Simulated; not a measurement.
# I4PdO7, r2SCAN: a self-consistent calculation at fixed positions

Program: an electronic-structure code (development build), plane waves with its own PAW datasets. The cell is a known structure type with other elements put in, then strained and with its atoms displaced. It was generated, and needn't be a real material.

## Input

Lengths are in Å, energies in eV and positions fractional. Keys for the starting density, mixing and convergence are left out.

```yaml
crystal:
  lattice:
    - [-0.009335, 4.368159, 0.000597]
    - [7.312123, -2.199694, 0.007051]
    - [-0.273118, 2.183619, -7.425737]
  atoms:
    - { symbol: I, position: [0.776441, 0.34967, 0.835598] }
    - { symbol: I, position: [0.247854, 0.651781, 0.156772] }
    - { symbol: I, position: [0.603627, 0.794101, 0.619843] }
    - { symbol: I, position: [0.419572, 0.216884, 0.374283] }
    - { symbol: Pd, position: [0.010452, 0.029301, 0.991311] }
    - { symbol: O, position: [0.497931, 0.989053, 0.995304] }
    - { symbol: O, position: [0.352167, 0.414323, 0.68656] }
    - { symbol: O, position: [0.613744, 0.570673, 0.30297] }
    - { symbol: O, position: [0.064429, 0.261536, 0.101629] }
    - { symbol: O, position: [0.916787, 0.690398, 0.893418] }
    - { symbol: O, position: [0.761841, 0.148608, 0.578778] }
    - { symbol: O, position: [0.214448, 0.849113, 0.457352] }
kpoints:
  mp_grid: { grid: [5, 3, 3], shift: [0.5, 0.0, 0.0] }
magnetization:
  spin_polarized: false
scf:
  occupations: { method: fermi_dirac }
  lower_state_search: "off"
hamiltonian:
  pseudopotentials: { kind: paw }
  xc: r2scan
basis:
  ecutwfc: 500
```

## Result

- Free energy: -41049.0913 eV per cell, -3420.7576 eV per atom (its zero depends on the PAW datasets)
- Energy extrapolated to zero smearing: -41048.9136 eV per cell
- Valence electrons: 128
- k-points at the start of the run: 23
- Spin: not polarised

Electrons near each atom are the smooth valence density's integral over a sphere (radii in Å: I 1.40, Pd 1.40, O 0.95). The spheres may overlap, only waves up to 11 Å⁻¹ are summed, and the values aren't ionic charges.

| Atom | Electrons |
|---|---|
| I 1 | 14.61 |
| I 2 | 14.63 |
| I 3 | 14.59 |
| I 4 | 14.62 |
| Pd 5 | 17.20 |
| O 6 | 5.41 |
| O 7 | 5.33 |
| O 8 | 5.31 |
| O 9 | 5.47 |
| O 10 | 5.33 |
| O 11 | 5.33 |
| O 12 | 5.31 |

Long-wave Fourier components of the smooth valence density, as its integral over the cell times exp(-iG·r), in electrons:

| h k l | d, Å | Re | Im |
|---|---|---|---|
| 0 0 1 | 7.426 | 11.1 | 2.22 |
| 0 1 0 | 7.302 | 5.70 | -3.58 |
| 0 1 -1 | 5.306 | 0.78 | -3.81 |
| 0 1 1 | 5.113 | 4.77 | -1.21 |
| 1 -1 1 | 4.043 | -8.62 | 1.69 |
| 1 0 0 | 4.035 | -5.86 | 0.17 |
| 1 -1 0 | 4.022 | 0.48 | 3.03 |
| 1 0 1 | 4.012 | 3.33 | 2.15 |
| 0 0 2 | 3.713 | 10.9 | -0.74 |
| 0 2 0 | 3.651 | -16.6 | -4.87 |
| 0 1 -2 | 3.360 | 11.6 | 1.42 |
| 0 2 -1 | 3.326 | 46.0 | -9.22 |
| 0 1 2 | 3.261 | 51.1 | -0.42 |
| 0 2 1 | 3.229 | -4.78 | -6.61 |

This state isn't known to be the ground state.
